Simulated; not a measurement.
# Ba2Zn2Zr2, a composed functional: a self-consistent calculation at fixed positions

Program: an electronic-structure code (development build), plane waves with its own PAW datasets. The cell is a known structure type with other elements put in, at an estimated volume. It was generated, and needn't be a real material.

## Input

Lengths are in Å, energies in eV and positions fractional. Keys for the starting density, mixing and convergence are left out.

```yaml
crystal:
  lattice:
    - [4.388915, 0.0, 0.0]
    - [0.0, 4.388915, 0.0]
    - [0.0, 0.0, 7.170818]
  atoms:
    - { symbol: Ba, position: [0.0, 0.5, 0.215] }
    - { symbol: Ba, position: [0.5, 0.0, 0.785] }
    - { symbol: Zn, position: [0.0, 0.0, 0.0] }
    - { symbol: Zn, position: [0.5, 0.5, 0.0] }
    - { symbol: Zr, position: [0.0, 0.5, 0.65] }
    - { symbol: Zr, position: [0.5, 0.0, 0.35] }
kpoints:
  mp_grid: { grid: [4, 4, 3], shift: [0.5, 0.5, 0.0] }
magnetization:
  spin_polarized: false
scf:
  occupations: { method: fermi_dirac }
  lower_state_search: "off"
hamiltonian:
  pseudopotentials: { kind: paw }
  xc:
    exchange: { pbe: { weight: 1.0, kappa: 0.635, mu: 0.1356 } }
    correlation: pbe
basis:
  ecutwfc: 420
```

## Result

- Free energy: -26535.0139 eV per cell, -4422.5023 eV per atom (its zero depends on the PAW datasets)
- Energy extrapolated to zero smearing: -26534.9091 eV per cell
- Valence electrons: 68
- k-points at the start of the run: 6
- Spin: not polarised

Electrons near each atom are the smooth valence density's integral over a sphere (radii in Å: Ba 1.40, Zn 1.40, Zr 1.40). The spheres may overlap, only waves up to 11 Å⁻¹ are summed, and the values aren't ionic charges.

| Atom | Electrons |
|---|---|
| Ba 1 | 7.75 |
| Ba 2 | 7.75 |
| Zn 3 | 11.58 |
| Zn 4 | 11.58 |
| Zr 5 | 9.87 |
| Zr 6 | 9.87 |

Long-wave Fourier components of the smooth valence density, as its integral over the cell times exp(-iG·r), in electrons:

| h k l | d, Å | Re | Im |
|---|---|---|---|
| 0 0 1 | 7.171 | 13.7 | 0.00 |
| 0 1 1 | 3.743 | 0.00 | -2.42 |
| 0 1 -1 | 3.743 | 0.00 | 2.42 |
| 1 0 1 | 3.743 | 0.00 | 2.42 |
| 1 0 -1 | 3.743 | 0.00 | -2.42 |
| 0 0 2 | 3.585 | 5.90 | 0.00 |
| 1 1 0 | 3.103 | -2.09 | 0.00 |
| 1 -1 0 | 3.103 | -2.09 | 0.00 |
| 1 1 1 | 2.848 | 21.3 | 0.00 |
| 1 1 -1 | 2.848 | 21.3 | 0.00 |
| 1 -1 1 | 2.848 | 21.3 | 0.00 |
| 1 -1 -1 | 2.848 | 21.3 | 0.00 |
| 0 1 2 | 2.777 | 0.00 | 12.5 |
| 0 1 -2 | 2.777 | 0.00 | -12.5 |

This state isn't known to be the ground state.
